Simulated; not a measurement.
# Pd2Bi2, PBE with spin-orbit coupling: a self-consistent calculation at fixed positions

Program: an electronic-structure code (development build), plane waves with its own PAW datasets. The cell is a known structure type with other elements put in, at an estimated volume. It was generated, and needn't be a real material.

## Input

Lengths are in Å, energies in eV and positions fractional. Keys for the starting density, mixing and convergence are left out.

```yaml
crystal:
  lattice:
    - [4.333587, 0.0, 0.0]
    - [-2.166793, 3.752996, 0.0]
    - [0.0, 0.0, 5.513648]
  atoms:
    - { symbol: Pd, position: [0.0, 0.0, 0.0], spin: 1, spin_axis: [0.0, 0.0, 1.0] }
    - { symbol: Pd, position: [0.0, 0.0, 0.5], spin: 1, spin_axis: [0.0, 0.0, 1.0] }
    - { symbol: Bi, position: [0.33333, 0.66667, 0.25] }
    - { symbol: Bi, position: [0.66666, 0.33333, 0.75] }
kpoints:
  mp_grid: { grid: [5, 5, 3], shift: [0.0, 0.0, 0.5] }
magnetization:
  noncollinear: true
  spin_orbit: true
scf:
  occupations: { method: fermi_dirac }
hamiltonian:
  pseudopotentials: { kind: paw_fr }
  xc: pbe
basis:
  ecutwfc: 420
```

## Result

- Free energy: -38827.6687 eV per cell, -9706.9172 eV per atom (its zero depends on the PAW datasets)
- Energy extrapolated to zero smearing: -38827.6430 eV per cell
- Valence electrons: 66
- k-points at the start of the run: 10
- Spin: spinor wavefunctions, with every site's spin moment under 0.01 μB

Electrons near each atom are the smooth valence density's integral over a sphere (radii in Å: Pd 1.40, Bi 1.40). The spheres may overlap, only waves up to 11 Å⁻¹ are summed, and the values aren't ionic charges.

| Atom | Electrons |
|---|---|
| Pd 1 | 17.36 |
| Pd 2 | 17.36 |
| Bi 3 | 12.91 |
| Bi 4 | 12.91 |

Long-wave Fourier components of the smooth valence density, as its integral over the cell times exp(-iG·r), in electrons:

| h k l | d, Å | Re | Im |
|---|---|---|---|
| 1 0 0 | 3.753 | 17.3 | 0.00 |
| 1 -1 0 | 3.753 | 17.3 | 0.00 |
| 0 1 0 | 3.753 | 17.3 | 0.00 |
| 0 1 1 | 3.103 | 14.1 | 0.00 |
| 0 1 -1 | 3.103 | -14.1 | 0.00 |
| 1 0 1 | 3.103 | -14.1 | 0.00 |
| 1 0 -1 | 3.103 | 14.1 | 0.00 |
| 1 -1 1 | 3.103 | 14.1 | 0.00 |
| 1 -1 -1 | 3.103 | -14.1 | 0.00 |
| 0 0 2 | 2.757 | 7.38 | 0.00 |
| 0 1 2 | 2.222 | 22.4 | 0.00 |
| 0 1 -2 | 2.222 | 22.4 | 0.00 |
| 1 0 2 | 2.222 | 22.4 | 0.00 |
| 1 0 -2 | 2.222 | 22.4 | 0.00 |

This state isn't known to be the ground state.
